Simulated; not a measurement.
# F2RbTm, a composed functional: a self-consistent calculation at fixed positions

Program: an electronic-structure code (development build), plane waves with its own PAW datasets. The cell is a known structure type with other elements put in, at an estimated volume. It was generated, and needn't be a real material.

## Input

Lengths are in Å, energies in eV and positions fractional. Keys for the starting density, mixing and convergence are left out.

```yaml
crystal:
  lattice:
    - [1.798866, 3.115726, 0.0]
    - [-1.798866, 3.115726, 0.0]
    - [0.0, -2.077147, 6.521622]
  atoms:
    - { symbol: F, position: [0.22, 0.22, 0.66] }
    - { symbol: F, position: [0.78, 0.78, 0.34] }
    - { symbol: Rb, position: [0.0, 0.0, 0.0] }
    - { symbol: Tm, position: [0.5, 0.5, 0.5], spin: 2.0 }
kpoints:
  mp_grid: { grid: [4, 4, 2], shift: [0, 0, 0] }
magnetization:
  spin_polarized: true
scf:
  occupations: { method: fermi_dirac }
hamiltonian:
  pseudopotentials: { kind: paw }
  xc: { preset: r2scan0, exx: 0.247 }
basis:
  ecutwfc: 500
```

## Result

The hybrid ran on the mesh above. Its free energy and density were then corrected to a 6×6×3 mesh, by adding the change that an r2SCAN run showed between the two meshes.

- Free energy: -17818.3203 eV per cell, -4454.5801 eV per atom (its zero depends on the PAW datasets)
- Valence electrons: 46
- k-points at the start of the run: 14
- Spin: collinear
- Total spin moment of the cell: about 2.0 μB

Electrons near each atom are the smooth valence density's integral over a sphere (radii in Å: F 0.96, Rb 1.40, Tm 1.40). The spheres may overlap, only waves up to 11 Å⁻¹ are summed, and the values aren't ionic charges. The spin moments are the program's own, from other spheres that don't overlap.

| Atom | Electrons | Spin moment, μB |
|---|---|---|
| F 1 | 6.79 | 0.03 |
| F 2 | 6.79 | 0.03 |
| Rb 3 | 7.52 | 0.14 |
| Tm 4 | 21.12 | 1.05 |

Long-wave Fourier components of the smooth valence density, as its integral over the cell times exp(-iG·r), in electrons:

| h k l | d, Å | Re | Im |
|---|---|---|---|
| 0 0 1 | 6.522 | -20.6 | 0.00 |
| 0 0 2 | 3.261 | 16.3 | 0.00 |
| 0 1 0 | 3.077 | -9.98 | 0.00 |
| 1 0 0 | 3.077 | -9.98 | 0.00 |
| 1 1 -1 | 3.077 | -9.98 | 0.00 |
| 0 1 -1 | 2.969 | 9.78 | 0.00 |
| 1 1 0 | 2.969 | 9.79 | 0.00 |
| 1 0 -1 | 2.969 | 9.78 | 0.00 |
| 0 1 1 | 2.628 | 25.6 | 0.00 |
| 1 1 -2 | 2.628 | 25.6 | 0.00 |
| 1 0 1 | 2.628 | 25.6 | 0.00 |
| 0 1 -2 | 2.437 | -3.05 | 0.00 |
| 1 1 1 | 2.437 | -3.05 | 0.00 |
| 1 0 -2 | 2.437 | -3.05 | 0.00 |

This state isn't known to be the ground state. A hybrid can settle in a wrong state on a partly filled d or f shell, so these values are doubtful.
